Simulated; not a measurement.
# Sn7Ce3Ni2, a composed functional: a self-consistent calculation at fixed positions

Program: an electronic-structure code (development build), plane waves with its own PAW datasets. The cell matches entry 1525310 of the Crystallography Open Database, at 0.980 times its volume per atom.

## Input

Lengths are in Å, energies in eV and positions fractional. Keys for the starting density, mixing and convergence are left out.

```yaml
crystal:
  lattice:
    - [2.26749009, 13.56520356, 0.0]
    - [2.26749009, -13.56520356, 0.0]
    - [0.0, 0.0, -4.53498017]
  atoms:
    - { symbol: Sn, position: [0.093, 0.907, 0.5] }
    - { symbol: Sn, position: [0.907, 0.093, 0.5] }
    - { symbol: Sn, position: [0.0, 0.0, 0.0] }
    - { symbol: Ce, position: [0.5, 0.5, 0.5] }
    - { symbol: Ce, position: [0.1847, 0.8153, 0.0] }
    - { symbol: Ce, position: [0.8153, 0.1847, 0.0] }
    - { symbol: Ni, position: [0.375, 0.625, 0.5] }
    - { symbol: Ni, position: [0.625, 0.375, 0.5] }
    - { symbol: Sn, position: [0.4107, 0.5893, 0.0] }
    - { symbol: Sn, position: [0.5893, 0.4107, 0.0] }
    - { symbol: Sn, position: [0.2813, 0.7187, 0.5] }
    - { symbol: Sn, position: [0.7187, 0.2813, 0.5] }
kpoints:
  mp_grid: { grid: [4, 4, 4], shift: [0.0, 0.0, 0.5] }
magnetization:
  spin_polarized: false
scf:
  occupations: { method: fermi_dirac, width: 0.0636 }
  lower_state_search: "off"
hamiltonian:
  pseudopotentials: { kind: paw }
  xc:
    exchange: { pbe: { weight: 1.0, kappa: 0.608, mu: 0.1423 } }
    correlation: pbesol
basis:
  ecutwfc: 420
```

## Result

- Free energy: -72888.5742 eV per cell, -6074.0478 eV per atom (its zero depends on the PAW datasets)
- Energy extrapolated to zero smearing: -72888.4148 eV per cell
- Valence electrons: 170
- k-points at the start of the run: 14
- Spin: not polarised

Electrons near each atom are the smooth valence density's integral over a sphere (radii in Å: Sn 1.40, Ce 1.40, Ni 1.38). The spheres may overlap, only waves up to 11 Å⁻¹ are summed, and the values aren't ionic charges.

| Atom | Electrons |
|---|---|
| Sn 1 | 12.45 |
| Sn 2 | 12.45 |
| Sn 3 | 12.26 |
| Ce 4 | 9.37 |
| Ce 5 | 9.29 |
| Ce 6 | 9.29 |
| Ni 7 | 17.99 |
| Ni 8 | 17.99 |
| Sn 9 | 12.43 |
| Sn 10 | 12.43 |
| Sn 11 | 12.42 |
| Sn 12 | 12.42 |

Long-wave Fourier components of the smooth valence density, as its integral over the cell times exp(-iG·r), in electrons:

| h k l | d, Å | Re | Im |
|---|---|---|---|
| 1 -1 0 | 13.565 | 6.75 | 0.00 |
| 2 -2 0 | 6.783 | -28.2 | 0.00 |
| 0 0 1 | 4.535 | -34.8 | 0.00 |
| 3 -3 0 | 4.522 | -18.9 | 0.00 |
| 0 1 0 | 4.473 | -17.6 | 0.00 |
| 1 0 0 | 4.473 | -17.6 | 0.00 |
| 1 -1 1 | 4.301 | 13.5 | 0.00 |
| 1 -1 -1 | 4.301 | 13.5 | 0.00 |
| 1 -2 0 | 4.054 | 22.1 | 0.00 |
| 2 -1 0 | 4.054 | 22.1 | 0.00 |
| 2 -2 1 | 3.770 | 20.2 | 0.00 |
| 2 -2 -1 | 3.770 | 20.2 | 0.00 |
| 2 -3 0 | 3.480 | 18.2 | 0.00 |
| 3 -2 0 | 3.480 | 18.2 | 0.00 |

This state isn't known to be the ground state.
